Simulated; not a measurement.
# HBr, r2SCAN: a self-consistent calculation at fixed positions

Program: an electronic-structure code (development build), plane waves with its own PAW datasets. The cell matches entry 1010385 of the Crystallography Open Database, at 0.976 times its volume per atom.

## Input

Lengths are in Å, energies in eV and positions fractional. Keys for the starting density, mixing and convergence are left out.

```yaml
crystal:
  lattice:
    - [0.0, 2.856858, 2.856858]
    - [2.856858, 0.0, 2.856858]
    - [2.856858, 2.856858, 0.0]
  atoms:
    - { symbol: H, position: [0.0, 0.0, 0.0] }
    - { symbol: Br, position: [0.5, 0.5, 0.5] }
kpoints:
  mp_grid: { grid: [6, 6, 6], shift: [0.0, 0.0, 0.0] }
magnetization:
  spin_polarized: false
scf:
  occupations: { method: gaussian, width: 0.0285 }
  lower_state_search: "off"
hamiltonian:
  pseudopotentials: { kind: paw }
  xc: r2scan
basis:
  ecutwfc: 500
```

## Result

- Free energy: -2806.2521 eV per cell, -1403.1260 eV per atom (its zero depends on the PAW datasets)
- Energy extrapolated to zero smearing: -2806.2518 eV per cell
- Valence electrons: 8
- k-points at the start of the run: 16
- Spin: not polarised

Electrons near each atom are the smooth valence density's integral over a sphere (radii in Å: H 0.66, Br 1.40). The spheres may overlap, only waves up to 11 Å⁻¹ are summed, and the values aren't ionic charges.

| Atom | Electrons |
|---|---|
| H 1 | 0.31 |
| Br 2 | 5.80 |

Long-wave Fourier components of the smooth valence density, as its integral over the cell times exp(-iG·r), in electrons:

| h k l | d, Å | Re | Im |
|---|---|---|---|
| 0 0 1 | 3.299 | -2.80 | 0.00 |
| 0 1 0 | 3.299 | -2.80 | 0.00 |
| 1 0 0 | 3.299 | -2.80 | 0.00 |
| 1 1 1 | 3.299 | -2.80 | 0.00 |
| 0 1 1 | 2.857 | 2.93 | 0.00 |
| 1 0 1 | 2.857 | 2.93 | 0.00 |
| 1 1 0 | 2.857 | 2.93 | 0.00 |
| 0 1 -1 | 2.020 | 1.01 | 0.00 |
| 1 0 -1 | 2.020 | 1.01 | 0.00 |
| 1 1 2 | 2.020 | 1.01 | 0.00 |
| 1 2 1 | 2.020 | 1.01 | 0.00 |
| 1 -1 0 | 2.020 | 1.01 | 0.00 |
| 2 1 1 | 2.020 | 1.01 | 0.00 |
| 0 1 2 | 1.723 | -0.06 | 0.00 |

This state isn't known to be the ground state.
